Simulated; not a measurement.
# Sr2Cu2Nd2S6, LDA: a self-consistent calculation at fixed positions

Program: an electronic-structure code (development build), plane waves with its own PAW datasets. The cell is a known structure type with other elements put in, at an estimated volume. It was generated, and needn't be a real material.

## Input

Lengths are in Å, energies in eV and positions fractional. Keys for the starting density, mixing and convergence are left out.

```yaml
crystal:
  lattice:
    - [3.9958279, 0.0, 0.0]
    - [1.99791395, -6.99088311, 0.0]
    - [0.0, 0.0, -10.32241997]
  atoms:
    - { symbol: Sr, position: [0.7428, 0.5144, 0.75] }
    - { symbol: Sr, position: [0.2572, 0.4856, 0.25] }
    - { symbol: Cu, position: [0.46573, 0.06854, 0.75] }
    - { symbol: Cu, position: [0.53427, 0.93146, 0.25] }
    - { symbol: Nd, position: [0.0, 0.0, 0.0] }
    - { symbol: Nd, position: [0.0, 0.0, 0.5] }
    - { symbol: S, position: [0.06312, 0.87376, 0.75] }
    - { symbol: S, position: [0.93688, 0.12624, 0.25] }
    - { symbol: S, position: [0.37473, 0.25054, 0.93989] }
    - { symbol: S, position: [0.62527, 0.74946, 0.43989] }
    - { symbol: S, position: [0.62527, 0.74946, 0.06011] }
    - { symbol: S, position: [0.37473, 0.25054, 0.56011] }
kpoints:
  mp_grid: { grid: [5, 3, 2], shift: [0.5, 0.5, 0.5] }
magnetization:
  spin_polarized: false
scf:
  occupations: { method: fermi_dirac }
  lower_state_search: "off"
hamiltonian:
  pseudopotentials: { kind: paw }
  xc: lda
basis:
  ecutwfc: 420
```

## Result

- Free energy: -39521.7177 eV per cell, -3293.4765 eV per atom (its zero depends on the PAW datasets)
- Energy extrapolated to zero smearing: -39521.0748 eV per cell
- Valence electrons: 122
- k-points at the start of the run: 8
- Spin: not polarised

Electrons near each atom are the smooth valence density's integral over a sphere (radii in Å: Sr 1.40, Cu 1.40, Nd 1.40, S 1.32). The spheres may overlap, only waves up to 11 Å⁻¹ are summed, and the values aren't ionic charges.

| Atom | Electrons |
|---|---|
| Sr 1 | 7.93 |
| Sr 2 | 7.93 |
| Cu 3 | 18.68 |
| Cu 4 | 18.68 |
| Nd 5 | 11.64 |
| Nd 6 | 11.64 |
| S 7 | 5.41 |
| S 8 | 5.41 |
| S 9 | 5.35 |
| S 10 | 5.35 |
| S 11 | 5.35 |
| S 12 | 5.35 |

Long-wave Fourier components of the smooth valence density, as the integral over the cell of the density times exp(-iG·r), in electrons:

| h k l | d, Å | Re | Im |
|---|---|---|---|
| 0 1 0 | 6.991 | 47.2 | 0.00 |
| 0 1 1 | 5.788 | 13.5 | 0.00 |
| 0 1 -1 | 5.788 | -13.5 | 0.00 |
| 0 0 2 | 5.161 | -23.5 | 0.00 |
| 0 1 2 | 4.152 | -4.84 | 0.00 |
| 0 1 -2 | 4.152 | -4.84 | 0.00 |
| 1 0 0 | 3.842 | -18.4 | 0.00 |
| 1 1 0 | 3.842 | -18.4 | 0.00 |
| 1 0 1 | 3.601 | 1.94 | 0.00 |
| 1 0 -1 | 3.601 | -1.94 | 0.00 |
| 1 1 1 | 3.601 | -1.94 | 0.00 |
| 1 1 -1 | 3.601 | 1.94 | 0.00 |
| 0 2 0 | 3.495 | 32.8 | 0.00 |
| 0 2 1 | 3.311 | 18.6 | 0.00 |

This state isn't known to be the ground state. Spin polarisation was switched off, and a magnetic state may lie much lower.
